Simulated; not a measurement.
# As8Cu4Ho4, PBE: a self-consistent calculation at fixed positions

Program: an electronic-structure code (development build), plane waves with its own PAW datasets. The cell is a slab in vacuum. It was generated, and needn't be a real material.

## Input

Lengths are in Å, energies in eV and positions fractional. Keys for the starting density, mixing and convergence are left out.

```yaml
crystal:
  lattice:
    - [5.578744, 0.0, 0.0]
    - [-2.701805, 10.438444, 0.0]
    - [0.0, 0.0, 17.064379]
  atoms:
    - { symbol: As, position: [0.869926, 0.990017, 0.066304] }
    - { symbol: As, position: [0.40212, 0.896328, 0.221778] }
    - { symbol: As, position: [0.388386, 0.959954, 0.060625] }
    - { symbol: As, position: [0.873499, 0.909842, 0.22097] }
    - { symbol: As, position: [0.512876, 0.610538, 0.081129] }
    - { symbol: As, position: [0.985431, 0.557264, 0.243514] }
    - { symbol: As, position: [0.839861, 0.335435, 0.037788] }
    - { symbol: As, position: [0.336187, 0.251911, 0.176629] }
    - { symbol: Cu, position: [0.19076, 0.444297, 0.143546] }
    - { symbol: Cu, position: [0.60127, 0.335693, 0.285884] }
    - { symbol: Cu, position: [0.620818, 0.454362, 0.125423] }
    - { symbol: Cu, position: [0.09027, 0.365211, 0.299172] }
    - { symbol: Ho, position: [0.317856, 0.209956, 0.015148] }
    - { symbol: Ho, position: [0.787421, 0.160044, 0.172595] }
    - { symbol: Ho, position: [0.07426, 0.714568, 0.107347] }
    - { symbol: Ho, position: [0.5205, 0.641269, 0.261107] }
kpoints:
  mp_grid: { grid: [4, 2, 1], shift: [0.5, 0.5, 0.0] }
magnetization:
  spin_polarized: false
scf:
  occupations: { method: fermi_dirac }
  lower_state_search: "off"
hamiltonian:
  pseudopotentials: { kind: paw }
  xc: pbe
basis:
  ecutwfc: 420
```

## Result

- Free energy: -110620.5502 eV per cell, -6913.7844 eV per atom (its zero depends on the PAW datasets)
- Energy extrapolated to zero smearing: -110619.1438 eV per cell
- Valence electrons: 280
- k-points at the start of the run: 4
- Spin: not polarised

Electrons near each atom are the smooth valence density's integral over a sphere (radii in Å: As 1.40, Cu 1.40, Ho 1.40). The spheres may overlap, only waves up to 11 Å⁻¹ are summed, and the values aren't ionic charges.

| Atom | Electrons |
|---|---|
| As 1 | 13.94 |
| As 2 | 13.88 |
| As 3 | 13.93 |
| As 4 | 13.90 |
| As 5 | 14.30 |
| As 6 | 14.08 |
| As 7 | 13.97 |
| As 8 | 14.15 |
| Cu 9 | 18.65 |
| Cu 10 | 18.27 |
| Cu 11 | 18.96 |
| Cu 12 | 18.22 |
| Ho 13 | 18.93 |
| Ho 14 | 19.00 |
| Ho 15 | 18.92 |
| Ho 16 | 18.91 |

Long-wave Fourier components of the smooth valence density, as the integral over the cell of the density times exp(-iG·r), in electrons:

| h k l | d, Å | Re | Im |
|---|---|---|---|
| 0 0 1 | 17.064 | 127 | -197 |
| 0 1 0 | 10.438 | -38.4 | -34.1 |
| 0 1 1 | 8.905 | -12.4 | 23.1 |
| 0 1 -1 | 8.905 | 17.5 | -54.2 |
| 0 0 2 | 8.532 | -51.9 | -115 |
| 0 1 2 | 6.606 | 33.1 | -5.13 |
| 0 1 -2 | 6.606 | 27.8 | -9.23 |
| 0 0 3 | 5.688 | -16.2 | -5.41 |
| 1 0 0 | 5.401 | -12.7 | -2.69 |
| 1 -1 0 | 5.378 | 1.22 | 4.67 |
| 0 2 0 | 5.219 | 1.15 | 25.9 |
| 1 0 1 | 5.149 | -2.04 | 0.32 |
| 1 0 -1 | 5.149 | -11.0 | -14.7 |
| 1 -1 1 | 5.130 | 17.2 | -7.62 |

This state isn't known to be the ground state. Spin polarisation was switched off, and a magnetic state may lie much lower.
